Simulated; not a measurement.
# Ba2BiCeO6, a composed functional: a self-consistent calculation at fixed positions

Program: an electronic-structure code (development build), plane waves with its own PAW datasets. The cell is a known structure type with other elements put in, at an estimated volume. It was generated, and needn't be a real material.

## Input

Lengths are in Å, energies in eV and positions fractional. Keys for the starting density, mixing and convergence are left out.

```yaml
crystal:
  lattice:
    - [0.0, 4.28003662, 4.28003662]
    - [4.28003662, 0.0, 4.28003662]
    - [4.28003662, 4.28003662, 0.0]
  atoms:
    - { symbol: Ba, position: [0.25, 0.25, 0.25] }
    - { symbol: Ba, position: [0.75, 0.75, 0.75] }
    - { symbol: Bi, position: [0.0, 0.0, 0.0] }
    - { symbol: Ce, position: [0.5, 0.5, 0.5] }
    - { symbol: O, position: [0.754, 0.246, 0.246] }
    - { symbol: O, position: [0.246, 0.754, 0.246] }
    - { symbol: O, position: [0.246, 0.754, 0.754] }
    - { symbol: O, position: [0.754, 0.246, 0.754] }
    - { symbol: O, position: [0.246, 0.246, 0.754] }
    - { symbol: O, position: [0.754, 0.754, 0.246] }
kpoints:
  mp_grid: { grid: [4, 4, 4], shift: [0.0, 0.0, 0.0] }
magnetization:
  spin_polarized: false
scf:
  occupations: { method: fermi_dirac }
  lower_state_search: "off"
hamiltonian:
  pseudopotentials: { kind: paw }
  xc: { exchange: { b88: 0.72, rpbe: 0.28 }, correlation: lyp }
basis:
  ecutwfc: 420
```

## Result

- Free energy: -34362.1291 eV per cell, -3436.2129 eV per atom (its zero depends on the PAW datasets)
- Energy extrapolated to zero smearing: -34362.0687 eV per cell
- Valence electrons: 83
- k-points at the start of the run: 8
- Spin: not polarised

Electrons near each atom are the smooth valence density's integral over a sphere (radii in Å: Ba 1.40, Bi 1.40, Ce 1.40, O 0.95). The spheres may overlap, only waves up to 11 Å⁻¹ are summed, and the values aren't ionic charges.

| Atom | Electrons |
|---|---|
| Ba 1 | 7.35 |
| Ba 2 | 7.35 |
| Bi 3 | 13.28 |
| Ce 4 | 9.86 |
| O 5 | 5.73 |
| O 6 | 5.73 |
| O 7 | 5.73 |
| O 8 | 5.73 |
| O 9 | 5.73 |
| O 10 | 5.73 |

Long-wave Fourier components of the smooth valence density, as the integral over the cell of the density times exp(-iG·r), in electrons:

| h k l | d, Å | Re | Im |
|---|---|---|---|
| 0 0 1 | 4.942 | 4.01 | 0.00 |
| 0 1 0 | 4.942 | 4.01 | 0.00 |
| 1 0 0 | 4.942 | 4.01 | 0.00 |
| 1 1 1 | 4.942 | 4.01 | 0.00 |
| 0 1 1 | 4.280 | 17.2 | 0.00 |
| 1 0 1 | 4.280 | 17.2 | 0.00 |
| 1 1 0 | 4.280 | 17.2 | 0.00 |
| 0 1 -1 | 3.026 | 10.4 | 0.00 |
| 1 0 -1 | 3.026 | 10.4 | 0.00 |
| 1 1 2 | 3.026 | 10.4 | 0.00 |
| 1 2 1 | 3.026 | 10.4 | 0.00 |
| 1 -1 0 | 3.026 | 10.4 | 0.00 |
| 2 1 1 | 3.026 | 10.4 | 0.00 |
| 0 1 2 | 2.581 | 2.98 | 0.00 |

This state isn't known to be the ground state. Spin polarisation was switched off, and a magnetic state may lie much lower.
